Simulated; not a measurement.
# K2Lu2Cd2Te6, r2SCAN: a self-consistent calculation at fixed positions

Program: an electronic-structure code (development build), plane waves with its own PAW datasets. The cell is a known structure type with other elements put in, then strained and with its atoms displaced. It was generated, and needn't be a real material.

## Input

Lengths are in Å, energies in eV and positions fractional. Keys for the starting density, mixing and convergence are left out.

```yaml
crystal:
  lattice:
    - [4.388705, -0.038786, 0.003556]
    - [2.267845, -8.152461, -0.055726]
    - [-0.00934, -0.079709, -11.377686]
  atoms:
    - { symbol: K, position: [0.678386, 0.504645, 0.253521] }
    - { symbol: K, position: [0.170565, 0.550688, 0.714821] }
    - { symbol: Lu, position: [0.885497, 0.006126, 0.502941] }
    - { symbol: Lu, position: [0.044967, 0.014669, 0.018747] }
    - { symbol: Cd, position: [0.494907, 0.097648, 0.245529] }
    - { symbol: Cd, position: [0.51363, 0.932994, 0.771426] }
    - { symbol: Te, position: [0.371583, 0.243922, 0.45317] }
    - { symbol: Te, position: [0.597764, 0.73264, 0.950554] }
    - { symbol: Te, position: [0.504148, 0.77275, 0.549056] }
    - { symbol: Te, position: [0.418606, 0.228557, 0.052422] }
    - { symbol: Te, position: [0.056736, 0.881586, 0.256251] }
    - { symbol: Te, position: [0.918954, 0.083916, 0.769612] }
kpoints:
  mp_grid: { grid: [4, 3, 2], shift: [0.0, 0.5, 0.0] }
magnetization:
  spin_polarized: false
scf:
  occupations: { method: fermi_dirac }
  lower_state_search: "off"
hamiltonian:
  pseudopotentials: { kind: paw }
  xc: r2scan
basis:
  ecutwfc: 500
```

## Result

- Free energy: -91088.7536 eV per cell, -7590.7295 eV per atom (its zero depends on the PAW datasets)
- Energy extrapolated to zero smearing: -91088.7535 eV per cell
- Valence electrons: 204
- k-points at the start of the run: 14
- Spin: not polarised

Electrons near each atom are the smooth valence density's integral over a sphere (radii in Å: K 1.40, Lu 1.40, Cd 1.40, Te 1.40). The spheres may overlap, only waves up to 11 Å⁻¹ are summed, and the values aren't ionic charges.

| Atom | Electrons |
|---|---|
| K 1 | 7.79 |
| K 2 | 7.81 |
| Lu 3 | 22.89 |
| Lu 4 | 22.89 |
| Cd 5 | 19.05 |
| Cd 6 | 19.09 |
| Te 7 | 14.33 |
| Te 8 | 14.24 |
| Te 9 | 14.28 |
| Te 10 | 14.42 |
| Te 11 | 14.30 |
| Te 12 | 14.44 |

Long-wave Fourier components of the smooth valence density, as its integral over the cell times exp(-iG·r), in electrons:

| h k l | d, Å | Re | Im |
|---|---|---|---|
| 0 0 1 | 11.377 | 2.06 | -2.89 |
| 0 1 0 | 8.132 | 89.9 | -0.80 |
| 0 1 1 | 6.660 | -17.6 | -0.92 |
| 0 1 -1 | 6.572 | 23.8 | -2.87 |
| 0 0 2 | 5.688 | 12.6 | -1.32 |
| 0 1 2 | 4.692 | 5.51 | -3.19 |
| 0 1 -2 | 4.630 | 9.02 | -4.84 |
| 1 1 0 | 4.256 | 6.26 | 8.80 |
| 1 0 0 | 4.218 | -16.3 | 3.03 |
| 0 2 0 | 4.066 | 27.1 | -14.1 |
| 1 1 1 | 3.989 | 17.6 | -22.5 |
| 1 1 -1 | 3.984 | -17.6 | -15.0 |
| 1 0 -1 | 3.962 | 9.83 | -9.75 |
| 1 0 1 | 3.948 | -6.13 | -5.40 |

This state isn't known to be the ground state.
